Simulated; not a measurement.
# PrO3Ba, LDA +U with spin-orbit coupling: a self-consistent calculation at fixed positions

Program: an electronic-structure code (development build), plane waves with its own PAW datasets. The cell is a known structure type with other elements put in, at an estimated volume. It was generated, and needn't be a real material.

## Input

Lengths are in Å, energies in eV and positions fractional. Keys for the starting density, mixing and convergence are left out.

```yaml
crystal:
  lattice:
    - [4.45373521, 0.0, 0.0]
    - [0.0, 4.45373521, 0.0]
    - [0.0, 0.0, 4.45373521]
  atoms:
    - { symbol: Pr, position: [0.0, 0.0, 0.0] }
    - { symbol: O, position: [0.5, 0.0, 0.0] }
    - { symbol: O, position: [0.0, 0.5, 0.0] }
    - { symbol: O, position: [0.0, 0.0, 0.5] }
    - { symbol: Ba, position: [0.5, 0.5, 0.5] }
kpoints:
  mp_grid: { grid: [4, 4, 4], shift: [0.0, 0.0, 0.0] }
magnetization:
  noncollinear: true
  spin_orbit: true
scf:
  occupations: { method: fermi_dirac, width: 0.0749 }
hamiltonian:
  pseudopotentials: { kind: paw_fr }
  xc: lda
  hubbard:
    projectors: all-electron-ortho-atomic
    sites: [{ species: Pr, l: f, u_eff: 4.67 }]
basis:
  ecutwfc: 420
```

## Result

- Free energy: -14212.8979 eV per cell, -2842.5796 eV per atom (its zero depends on the PAW datasets)
- Energy extrapolated to zero smearing: -14212.8801 eV per cell
- Valence electrons: 41
- k-points at the start of the run: 36 (the crystal's symmetry wasn't imposed)
- Spin: spinor wavefunctions, with every site's spin moment under 0.01 μB

Electrons near each atom are the smooth valence density's integral over a sphere (radii in Å: Pr 1.40, O 0.95, Ba 1.40). The spheres may overlap, only waves up to 11 Å⁻¹ are summed, and the values aren't ionic charges.

| Atom | Electrons |
|---|---|
| Pr 1 | 10.70 |
| O 2 | 5.61 |
| O 3 | 5.61 |
| O 4 | 5.61 |
| Ba 5 | 7.27 |

Eigenvalues of the Hubbard occupation matrices (spin and orbital together):

- Pr 1 4f: 0.00 0.00 0.03 0.03 0.03 0.03 0.04 0.04 0.08 0.08 0.09 0.09 0.74 0.74

Long-wave Fourier components of the smooth valence density, as its integral over the cell times exp(-iG·r), in electrons:

| h k l | d, Å | Re | Im |
|---|---|---|---|
| 0 0 1 | 4.454 | 8.06 | 0.00 |
| 0 1 0 | 4.454 | 8.06 | 0.00 |
| 1 0 0 | 4.454 | 8.06 | 0.00 |
| 0 1 1 | 3.149 | 4.96 | 0.00 |
| 0 1 -1 | 3.149 | 4.95 | 0.00 |
| 1 0 1 | 3.149 | 4.96 | 0.00 |
| 1 0 -1 | 3.149 | 4.95 | 0.00 |
| 1 1 0 | 3.149 | 4.96 | 0.00 |
| 1 -1 0 | 3.149 | 4.95 | 0.00 |
| 1 1 1 | 2.571 | -10.2 | 0.00 |
| 1 1 -1 | 2.571 | -10.2 | 0.00 |
| 1 -1 1 | 2.571 | -10.2 | 0.00 |
| 1 -1 -1 | 2.571 | -10.2 | 0.00 |
| 0 0 2 | 2.227 | 15.1 | 0.00 |

A later search on this cell and these settings reached a state 180 meV per atom lower, so the state above isn't the ground state. An open f shell has many self-consistent states, and a run often ends in a higher one.
